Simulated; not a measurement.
# SeBe, PBEsol: a self-consistent calculation at fixed positions

Program: an electronic-structure code (development build), plane waves with its own PAW datasets. The cell is a crystal's, with a point defect. It was generated, and needn't be a real material.

## Input

Lengths are in Å, energies in eV and positions fractional. Keys for the starting density, mixing and convergence are left out.

```yaml
crystal:
  lattice:
    - [0.00631, 2.505553, 2.5356]
    - [2.532705, -0.008388, 2.550298]
    - [2.499962, 2.487507, 0.024355]
  atoms:
    - { symbol: Se, position: [0.992763, 0.00628, 0.997309] }
    - { symbol: Be, position: [0.25157, 0.240231, 0.257282] }
kpoints:
  mp_grid: { grid: [6, 6, 6], shift: [0.0, 0.5, 0.0] }
magnetization:
  spin_polarized: false
scf:
  occupations: { method: fermi_dirac }
  lower_state_search: "off"
hamiltonian:
  pseudopotentials: { kind: paw }
  xc: pbesol
basis:
  ecutwfc: 420
```

## Result

- Free energy: -5516.1107 eV per cell, -2758.0554 eV per atom (its zero depends on the PAW datasets)
- Energy extrapolated to zero smearing: -5516.1107 eV per cell
- Valence electrons: 18
- k-points at the start of the run: 108
- Spin: not polarised

Electrons near each atom are the smooth valence density's integral over a sphere (radii in Å: Se 1.40, Be 1.31). The spheres may overlap, only waves up to 11 Å⁻¹ are summed, and the values aren't ionic charges.

| Atom | Electrons |
|---|---|
| Se 1 | 15.36 |
| Be 2 | 2.36 |

Long-wave Fourier components of the smooth valence density, as its integral over the cell times exp(-iG·r), in electrons:

| h k l | d, Å | Re | Im |
|---|---|---|---|
| 0 1 0 | 2.925 | 10.8 | -0.96 |
| 1 1 1 | 2.912 | 10.7 | 0.78 |
| 1 0 0 | 2.903 | 10.7 | -0.04 |
| 0 0 1 | 2.875 | 10.6 | -0.33 |
| 1 1 0 | 2.530 | 9.34 | 0.03 |
| 0 1 1 | 2.513 | 9.28 | -0.22 |
| 1 0 1 | 2.501 | 9.23 | 0.62 |
| 1 2 1 | 1.797 | 6.94 | -0.11 |
| 2 1 1 | 1.782 | 6.84 | 0.47 |
| 1 -1 0 | 1.782 | 6.84 | 0.58 |
| 0 1 -1 | 1.775 | 6.82 | -0.38 |
| 1 0 -1 | 1.769 | 6.78 | 0.20 |
| 1 1 2 | 1.763 | 6.76 | 0.27 |
| 2 2 1 | 1.530 | 5.70 | 0.27 |

This state isn't known to be the ground state.
